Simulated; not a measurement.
# HgNaF6, a composed functional: a self-consistent calculation at fixed positions

Program: an electronic-structure code (development build), plane waves with its own PAW datasets. The cell is a known structure type with other elements put in, at an estimated volume. It was generated, and needn't be a real material.

## Input

Lengths are in Å, energies in eV and positions fractional. Keys for the starting density, mixing and convergence are left out.

```yaml
crystal:
  lattice:
    - [5.440217, 0.0, 0.0]
    - [-2.720109, 4.71137, 0.0]
    - [0.0, -3.14091, 5.027654]
  atoms:
    - { symbol: Hg, position: [0.0, 0.0, 0.0] }
    - { symbol: Na, position: [0.5, 0.0, 0.5] }
    - { symbol: F, position: [0.399, 0.214, 0.24] }
    - { symbol: F, position: [0.026, 0.425, 0.24] }
    - { symbol: F, position: [0.815, 0.841, 0.24] }
    - { symbol: F, position: [0.601, 0.786, 0.76] }
    - { symbol: F, position: [0.974, 0.575, 0.76] }
    - { symbol: F, position: [0.185, 0.159, 0.76] }
kpoints:
  mp_grid: { grid: [4, 5, 4], shift: [0.0, 0.0, 0.5] }
magnetization:
  spin_polarized: false
scf:
  occupations: { method: methfessel_paxton, width: 0.0708 }
  lower_state_search: "off"
hamiltonian:
  pseudopotentials: { kind: paw }
  xc: { exchange: { pbe: 0.2, rpw86: 0.8 }, correlation: lyp }
basis:
  ecutwfc: 420
```

## Result

- Free energy: -20240.4634 eV per cell, -2530.0579 eV per atom (its zero depends on the PAW datasets)
- Energy extrapolated to zero smearing: -20240.4627 eV per cell
- Valence electrons: 71
- k-points at the start of the run: 40
- Spin: not polarised

Electrons near each atom are the smooth valence density's integral over a sphere (radii in Å: Hg 1.40, Na 1.40, F 0.96). The spheres may overlap, only waves up to 11 Å⁻¹ are summed, and the values aren't ionic charges.

| Atom | Electrons |
|---|---|
| Hg 1 | 18.90 |
| Na 2 | 8.16 |
| F 3 | 6.58 |
| F 4 | 6.58 |
| F 5 | 6.58 |
| F 6 | 6.58 |
| F 7 | 6.58 |
| F 8 | 6.58 |

Long-wave Fourier components of the smooth valence density, as its integral over the cell times exp(-iG·r), in electrons:

| h k l | d, Å | Re | Im |
|---|---|---|---|
| 0 0 1 | 5.028 | 10.9 | 0.00 |
| 1 0 0 | 4.497 | 15.2 | 0.00 |
| 1 -1 0 | 4.497 | 15.2 | 0.00 |
| 0 1 -1 | 4.497 | 15.2 | 0.00 |
| 1 -1 1 | 3.996 | 20.3 | 0.00 |
| 1 0 -1 | 3.996 | 20.3 | 0.00 |
| 0 1 0 | 3.996 | 20.3 | 0.00 |
| 0 1 -2 | 2.944 | 20.7 | 0.00 |
| 1 0 1 | 2.944 | 20.7 | 0.00 |
| 1 -1 -1 | 2.944 | 20.7 | 0.00 |
| 1 -2 1 | 2.720 | 4.09 | 0.00 |
| 2 -1 0 | 2.720 | 4.09 | 0.00 |
| 1 1 -1 | 2.720 | 4.09 | 0.00 |
| 1 -1 2 | 2.541 | -1.59 | 0.00 |

This state isn't known to be the ground state.
